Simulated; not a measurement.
# SrB6, r2SCAN: a self-consistent calculation at fixed positions

Program: an electronic-structure code (development build), plane waves with its own PAW datasets. The cell is a slab in vacuum. It was generated, and needn't be a real material.

## Input

Lengths are in Å, energies in eV and positions fractional. Keys for the starting density, mixing and convergence are left out.

```yaml
crystal:
  lattice:
    - [4.15218, 0.0, 0.0]
    - [-0.212418, -4.132713, 0.0]
    - [0.0, 0.0, 20.63764166]
  atoms:
    - { symbol: Sr, position: [0.995849, 0.979324, 0.58813123] }
    - { symbol: B, position: [0.452015, 0.18792, 0.48471457] }
    - { symbol: B, position: [0.489517, 0.75137, 0.47163521] }
    - { symbol: B, position: [0.211943, 0.506714, 0.48518671] }
    - { symbol: B, position: [0.779196, 0.472603, 0.47735522] }
    - { symbol: B, position: [0.460229, 0.495666, 0.41186877] }
    - { symbol: B, position: [0.495911, 0.470635, 0.52522348] }
kpoints:
  mp_grid: { grid: [4, 4, 1], shift: [0.5, 0.5, 0.0] }
magnetization:
  spin_polarized: false
scf:
  occupations: { method: gaussian, width: 0.0758 }
  lower_state_search: "off"
hamiltonian:
  pseudopotentials: { kind: paw }
  xc: r2scan
efield:
  axis: 3
  dipole_correction: true
basis:
  ecutwfc: 500
```

## Result

- Free energy: -4488.6037 eV per cell, -641.2291 eV per atom (its zero depends on the PAW datasets)
- Energy extrapolated to zero smearing: -4488.5988 eV per cell
- Valence electrons: 28
- k-points at the start of the run: 8
- Spin: not polarised

Electrons near each atom are the smooth valence density's integral over a sphere (radii in Å: Sr 1.40, B 1.15). The spheres may overlap, only waves up to 11 Å⁻¹ are summed, and the values aren't ionic charges.

| Atom | Electrons |
|---|---|
| Sr 1 | 7.95 |
| B 2 | 3.63 |
| B 3 | 3.89 |
| B 4 | 3.97 |
| B 5 | 3.50 |
| B 6 | 2.80 |
| B 7 | 4.26 |

Long-wave Fourier components of the smooth valence density, as its integral over the cell times exp(-iG·r), in electrons:

| h k l | d, Å | Re | Im |
|---|---|---|---|
| 0 0 1 | 20.638 | -25.5 | 2.47 |
| 0 0 2 | 10.319 | 19.0 | -3.59 |
| 0 0 3 | 6.879 | -11.2 | 2.94 |
| 0 0 4 | 5.159 | 4.46 | -0.94 |
| 1 0 0 | 4.147 | -0.92 | -1.07 |
| 0 1 0 | 4.133 | -1.07 | 0.24 |
| 0 0 5 | 4.128 | -0.25 | -1.59 |
| 1 0 1 | 4.066 | 1.17 | 5.17 |
| 1 0 -1 | 4.066 | 1.72 | -3.10 |
| 0 1 1 | 4.052 | 1.34 | 3.92 |
| 0 1 -1 | 4.052 | 1.87 | -4.18 |
| 1 0 2 | 3.848 | -2.36 | -7.76 |
| 1 0 -2 | 3.848 | -3.25 | 5.90 |
| 0 1 2 | 3.837 | -2.58 | -6.83 |

This state isn't known to be the ground state.
